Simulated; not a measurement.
# Si16Y8, PBE: a self-consistent calculation at fixed positions

Program: an electronic-structure code (development build), plane waves with its own PAW datasets. The cell is a slab in vacuum. It was generated, and needn't be a real material.

## Input

Lengths are in Å, energies in eV and positions fractional. Keys for the starting density, mixing and convergence are left out.

```yaml
crystal:
  lattice:
    - [4.08898, 0.0, 0.0]
    - [-0.311935, 6.279576, 0.0]
    - [0.0, 0.0, 24.123629]
  atoms:
    - { symbol: Si, position: [0.484194, 0.561131, 0.035835] }
    - { symbol: Si, position: [0.440992, 0.067511, 0.117708] }
    - { symbol: Si, position: [0.411835, 0.522562, 0.191702] }
    - { symbol: Si, position: [0.458411, 0.978283, 0.273096] }
    - { symbol: Si, position: [0.411958, 0.494713, 0.341785] }
    - { symbol: Si, position: [0.363246, 0.980144, 0.431839] }
    - { symbol: Si, position: [0.331028, 0.482291, 0.48613] }
    - { symbol: Si, position: [0.233767, 0.961169, 0.575367] }
    - { symbol: Si, position: [0.406055, 0.902437, 0.033651] }
    - { symbol: Si, position: [0.492149, 0.41879, 0.119346] }
    - { symbol: Si, position: [0.439069, 0.902361, 0.189033] }
    - { symbol: Si, position: [0.420176, 0.349924, 0.27242] }
    - { symbol: Si, position: [0.379535, 0.872639, 0.344911] }
    - { symbol: Si, position: [0.333647, 0.324028, 0.420822] }
    - { symbol: Si, position: [0.287319, 0.790357, 0.503923] }
    - { symbol: Si, position: [0.327027, 0.265503, 0.571291] }
    - { symbol: "Y", position: [0.943048, 0.236772, 0.05325] }
    - { symbol: "Y", position: [0.994633, 0.701531, 0.118758] }
    - { symbol: "Y", position: [0.97145, 0.225275, 0.191123] }
    - { symbol: "Y", position: [0.949083, 0.651053, 0.25965] }
    - { symbol: "Y", position: [0.818945, 0.140167, 0.349667] }
    - { symbol: "Y", position: [0.892191, 0.649496, 0.415501] }
    - { symbol: "Y", position: [0.765497, 0.158602, 0.50287] }
    - { symbol: "Y", position: [0.809395, 0.648365, 0.581008] }
kpoints:
  mp_grid: { grid: [5, 3, 1], shift: [0.5, 0.0, 0.0] }
magnetization:
  spin_polarized: false
scf:
  occupations: { method: gaussian, width: 0.0673 }
  lower_state_search: "off"
hamiltonian:
  pseudopotentials: { kind: paw }
  xc: pbe
basis:
  ecutwfc: 420
```

## Result

- Free energy: -40954.6487 eV per cell, -1706.4437 eV per atom (its zero depends on the PAW datasets)
- Energy extrapolated to zero smearing: -40954.6393 eV per cell
- Valence electrons: 152
- k-points at the start of the run: 8
- Spin: not polarised

Electrons near each atom are the smooth valence density's integral over a sphere (radii in Å: Si 1.40, Y 1.40). The spheres may overlap, only waves up to 11 Å⁻¹ are summed, and the values aren't ionic charges.

| Atom | Electrons |
|---|---|
| Si 1 | 3.64 |
| Si 2 | 4.26 |
| Si 3 | 4.48 |
| Si 4 | 4.42 |
| Si 5 | 4.24 |
| Si 6 | 4.20 |
| Si 7 | 4.45 |
| Si 8 | 4.17 |
| Si 9 | 3.53 |
| Si 10 | 4.53 |
| Si 11 | 4.23 |
| Si 12 | 4.31 |
| Si 13 | 4.42 |
| Si 14 | 4.45 |
| Si 15 | 4.43 |
| Si 16 | 3.85 |
| Y 17 | 9.10 |
| Y 18 | 9.23 |
| Y 19 | 9.29 |
| Y 20 | 9.23 |
| Y 21 | 9.37 |
| Y 22 | 9.21 |
| Y 23 | 9.25 |
| Y 24 | 8.95 |

Long-wave Fourier components of the smooth valence density, as its integral over the cell times exp(-iG·r), in electrons:

| h k l | d, Å | Re | Im |
|---|---|---|---|
| 0 0 1 | 24.124 | -25.6 | -69.6 |
| 0 0 2 | 12.062 | 16.9 | -19.0 |
| 0 0 3 | 8.041 | -13.1 | -6.59 |
| 0 1 0 | 6.280 | -4.15 | -1.76 |
| 0 1 1 | 6.077 | -4.36 | -2.09 |
| 0 1 -1 | 6.077 | 1.79 | -6.47 |
| 0 0 4 | 6.031 | -2.52 | -16.1 |
| 0 1 2 | 5.570 | 3.26 | 1.00 |
| 0 1 -2 | 5.570 | 1.16 | -6.94 |
| 0 1 3 | 4.949 | -3.16 | -0.62 |
| 0 1 -3 | 4.949 | 6.01 | 2.60 |
| 0 0 5 | 4.825 | 3.84 | 0.99 |
| 0 1 4 | 4.350 | 0.54 | -9.19 |
| 0 1 -4 | 4.350 | 2.13 | -4.08 |

This state isn't known to be the ground state.
